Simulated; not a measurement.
# Ca2, PBE: a self-consistent calculation at fixed positions

Program: an electronic-structure code (development build), plane waves with its own PAW datasets. The system is an isolated atom, molecule or cluster in a periodic box.

## Input

Lengths are in Å, energies in eV and positions fractional. Keys for the starting density, mixing and convergence are left out.

```yaml
crystal:
  lattice:
    - [8.080943, 0.0, 0.0]
    - [0.0, 10.32123, 0.0]
    - [0.0, 0.0, 10.019164]
  atoms:
    - { symbol: Ca, position: [0.9753, 0.170187, 0.582165] }
    - { symbol: Ca, position: [0.849772, 0.870762, 0.768752] }
kpoints:
  mp_grid: { grid: [1, 1, 1], shift: [0.0, 0.0, 0.0] }
magnetization:
  spin_polarized: false
scf:
  occupations: { method: fermi_dirac }
  lower_state_search: "off"
hamiltonian:
  pseudopotentials: { kind: paw }
  xc: pbe
basis:
  ecutwfc: 420
```

## Result

- Free energy: -3630.1474 eV per cell, -1815.0737 eV per atom (its zero depends on the PAW datasets)
- Energy extrapolated to zero smearing: -3630.1141 eV per cell
- Valence electrons: 20
- k-points at the start of the run: 1
- Spin: not polarised

Electrons near each atom are the smooth valence density's integral over a sphere (radii in Å: Ca 1.40). The spheres may overlap, only waves up to 11 Å⁻¹ are summed, and the values aren't ionic charges.

| Atom | Electrons |
|---|---|
| Ca 1 | 8.24 |
| Ca 2 | 8.24 |

Long-wave Fourier components of the smooth valence density, as its integral over the cell times exp(-iG·r), in electrons:

| h k l | d, Å | Re | Im |
|---|---|---|---|
| 0 1 0 | 10.321 | 10.8 | -1.40 |
| 0 0 1 | 10.019 | -6.90 | 13.6 |
| 1 0 0 | 8.081 | 13.8 | 8.47 |
| 0 1 1 | 7.189 | -5.39 | 15.2 |
| 0 1 -1 | 7.189 | -0.42 | -0.62 |
| 1 1 0 | 6.363 | 3.58 | 1.60 |
| 1 -1 0 | 6.363 | 11.0 | 8.86 |
| 1 0 1 | 6.290 | -13.7 | 8.47 |
| 1 0 -1 | 6.290 | 0.74 | -9.13 |
| 1 1 1 | 5.371 | -8.88 | 7.20 |
| 1 1 -1 | 5.371 | 0.24 | 5.17 |
| 1 -1 1 | 5.371 | -6.06 | 2.74 |
| 1 -1 -1 | 5.371 | 3.24 | -15.2 |
| 0 2 0 | 5.161 | -4.50 | 1.18 |

This state isn't known to be the ground state.
